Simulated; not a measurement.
# Ca2Al2F10, r2SCAN: a self-consistent calculation at fixed positions

Program: an electronic-structure code (development build), plane waves with its own PAW datasets. The cell is a slab in vacuum. It was generated, and needn't be a real material.

## Input

Lengths are in Å, energies in eV and positions fractional. Keys for the starting density, mixing and convergence are left out.

```yaml
crystal:
  lattice:
    - [5.426974, 0.0, 0.0]
    - [1.876139, 4.992837, 0.0]
    - [0.0, 0.0, 22.96632822]
  atoms:
    - { symbol: Ca, position: [0.577177, 0.46577, 0.37985355] }
    - { symbol: Ca, position: [0.594188, 0.74434, 0.51992304] }
    - { symbol: Al, position: [0.131365, 0.124173, 0.44739145] }
    - { symbol: Al, position: [0.267768, 0.281247, 0.59619113] }
    - { symbol: F, position: [0.98715, 0.073276, 0.37010705] }
    - { symbol: F, position: [0.223794, 0.111412, 0.52248782] }
    - { symbol: F, position: [0.841821, 0.397168, 0.45738857] }
    - { symbol: F, position: [0.930471, 0.509688, 0.5935466] }
    - { symbol: F, position: [0.362516, 0.786606, 0.44551262] }
    - { symbol: F, position: [0.542685, 0.967423, 0.60329473] }
    - { symbol: F, position: [0.945852, 0.895444, 0.48951019] }
    - { symbol: F, position: [0.439058, 0.45119, 0.56867993] }
    - { symbol: F, position: [0.352479, 0.234857, 0.42458345] }
    - { symbol: F, position: [0.08381, 0.056061, 0.62989295] }
kpoints:
  mp_grid: { grid: [4, 4, 1], shift: [0.0, 0.0, 0.0] }
magnetization:
  spin_polarized: false
scf:
  occupations: { method: fermi_dirac }
  lower_state_search: "off"
hamiltonian:
  pseudopotentials: { kind: paw }
  xc: r2scan
efield:
  axis: 3
  dipole_correction: true
basis:
  ecutwfc: 500
```

## Result

- Free energy: -12840.4309 eV per cell, -917.1736 eV per atom (its zero depends on the PAW datasets)
- Energy extrapolated to zero smearing: -12840.3698 eV per cell
- Valence electrons: 96
- k-points at the start of the run: 10
- Spin: not polarised

Electrons near each atom are the smooth valence density's integral over a sphere (radii in Å: Ca 1.40, Al 1.40, F 0.96). The spheres may overlap, only waves up to 11 Å⁻¹ are summed, and the values aren't ionic charges.

| Atom | Electrons |
|---|---|
| Ca 1 | 8.36 |
| Ca 2 | 8.60 |
| Al 3 | 5.07 |
| Al 4 | 4.05 |
| F 5 | 6.72 |
| F 6 | 6.85 |
| F 7 | 6.82 |
| F 8 | 6.75 |
| F 9 | 6.85 |
| F 10 | 6.77 |
| F 11 | 6.73 |
| F 12 | 6.83 |
| F 13 | 6.86 |
| F 14 | 6.63 |

Long-wave Fourier components of the smooth valence density, as the integral over the cell of the density times exp(-iG·r), in electrons:

| h k l | d, Å | Re | Im |
|---|---|---|---|
| 0 0 1 | 22.966 | -82.7 | -0.42 |
| 0 0 2 | 11.483 | 49.7 | 0.10 |
| 0 0 3 | 7.655 | -13.1 | 0.50 |
| 0 0 4 | 5.742 | -11.8 | -0.26 |
| 1 0 0 | 5.080 | -3.44 | -4.07 |
| 0 1 0 | 4.993 | 6.23 | -5.80 |
| 1 0 1 | 4.960 | 5.95 | 5.40 |
| 1 0 -1 | 4.960 | 2.37 | 2.14 |
| 0 1 1 | 4.879 | -8.03 | 6.41 |
| 0 1 -1 | 4.879 | -1.17 | -0.11 |
| 1 0 2 | 4.646 | -6.91 | -4.64 |
| 1 0 -2 | 4.646 | -3.51 | -1.18 |
| 0 0 5 | 4.593 | 18.2 | -1.50 |
| 0 1 2 | 4.579 | 6.47 | -0.63 |

This state isn't known to be the ground state.
